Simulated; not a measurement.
# C8Ca4, r2SCAN: a self-consistent calculation at fixed positions

Program: an electronic-structure code (development build), plane waves with its own PAW datasets. The cell is strained, with displaced atoms. It was generated, and needn't be a real material.

## Input

Lengths are in Å, energies in eV and positions fractional. Keys for the starting density, mixing and convergence are left out.

```yaml
crystal:
  lattice:
    - [4.20191629, 5.84197741, -0.00058059]
    - [4.1944682, -5.85133186, -0.0341963]
    - [0.18734792, 0.21910424, -3.90201889]
  atoms:
    - { symbol: C, position: [0.32017265, 0.07095586, 0.79600881] }
    - { symbol: C, position: [0.69377112, 0.93592168, 0.18377637] }
    - { symbol: Ca, position: [0.51509751, 0.24268041, 0.27373332] }
    - { symbol: Ca, position: [0.48501224, 0.77650568, 0.72385576] }
    - { symbol: Ca, position: [0.98304811, 0.76801768, 0.20894622] }
    - { symbol: Ca, position: [0.0028054, 0.22477149, 0.77623395] }
    - { symbol: C, position: [0.19116483, 0.93365624, 0.69690509] }
    - { symbol: C, position: [0.81553809, 0.08479381, 0.30282841] }
    - { symbol: C, position: [0.74341974, 0.43202579, 0.68397414] }
    - { symbol: C, position: [0.24747683, 0.57480313, 0.32576094] }
    - { symbol: C, position: [0.7494446, 0.57367501, 0.8323872] }
    - { symbol: C, position: [0.24167337, 0.42577515, 0.1928163] }
kpoints:
  mp_grid: { grid: [3, 3, 5], shift: [0.0, 0.5, 0.0] }
magnetization:
  spin_polarized: false
scf:
  occupations: { method: fermi_dirac }
  lower_state_search: "off"
hamiltonian:
  pseudopotentials: { kind: paw }
  xc: r2scan
basis:
  ecutwfc: 500
```

## Result

- Free energy: -9299.2866 eV per cell, -774.9406 eV per atom (its zero depends on the PAW datasets)
- Energy extrapolated to zero smearing: -9299.2866 eV per cell
- Valence electrons: 72
- k-points at the start of the run: 23
- Spin: not polarised

Electrons near each atom are the smooth valence density's integral over a sphere (radii in Å: C 1.06, Ca 1.40). The spheres may overlap, only waves up to 11 Å⁻¹ are summed, and the values aren't ionic charges.

| Atom | Electrons |
|---|---|
| C 1 | 4.42 |
| C 2 | 4.28 |
| Ca 3 | 8.45 |
| Ca 4 | 8.43 |
| Ca 5 | 8.45 |
| Ca 6 | 8.47 |
| C 7 | 4.42 |
| C 8 | 4.30 |
| C 9 | 4.50 |
| C 10 | 4.44 |
| C 11 | 4.51 |
| C 12 | 4.43 |

Long-wave Fourier components of the smooth valence density, as its integral over the cell times exp(-iG·r), in electrons:

| h k l | d, Å | Re | Im |
|---|---|---|---|
| 0 1 0 | 6.822 | 4.05 | -0.46 |
| 1 0 0 | 6.800 | 0.07 | 0.81 |
| 1 -1 0 | 5.838 | -0.42 | -0.25 |
| 1 1 0 | 4.192 | 0.89 | -0.08 |
| 0 0 1 | 3.902 | 0.80 | 0.14 |
| 1 -2 0 | 3.535 | -0.59 | 1.36 |
| 2 -1 0 | 3.526 | 6.67 | 1.39 |
| 1 0 1 | 3.497 | 4.53 | 0.60 |
| 0 2 0 | 3.411 | -11.1 | 0.27 |
| 0 1 1 | 3.403 | -0.17 | 2.04 |
| 2 0 0 | 3.400 | 5.81 | 0.94 |
| 0 1 -1 | 3.371 | 0.80 | -0.54 |
| 1 -1 1 | 3.327 | -1.14 | -1.31 |
| 1 0 -1 | 3.282 | 1.51 | 1.50 |

This state isn't known to be the ground state.
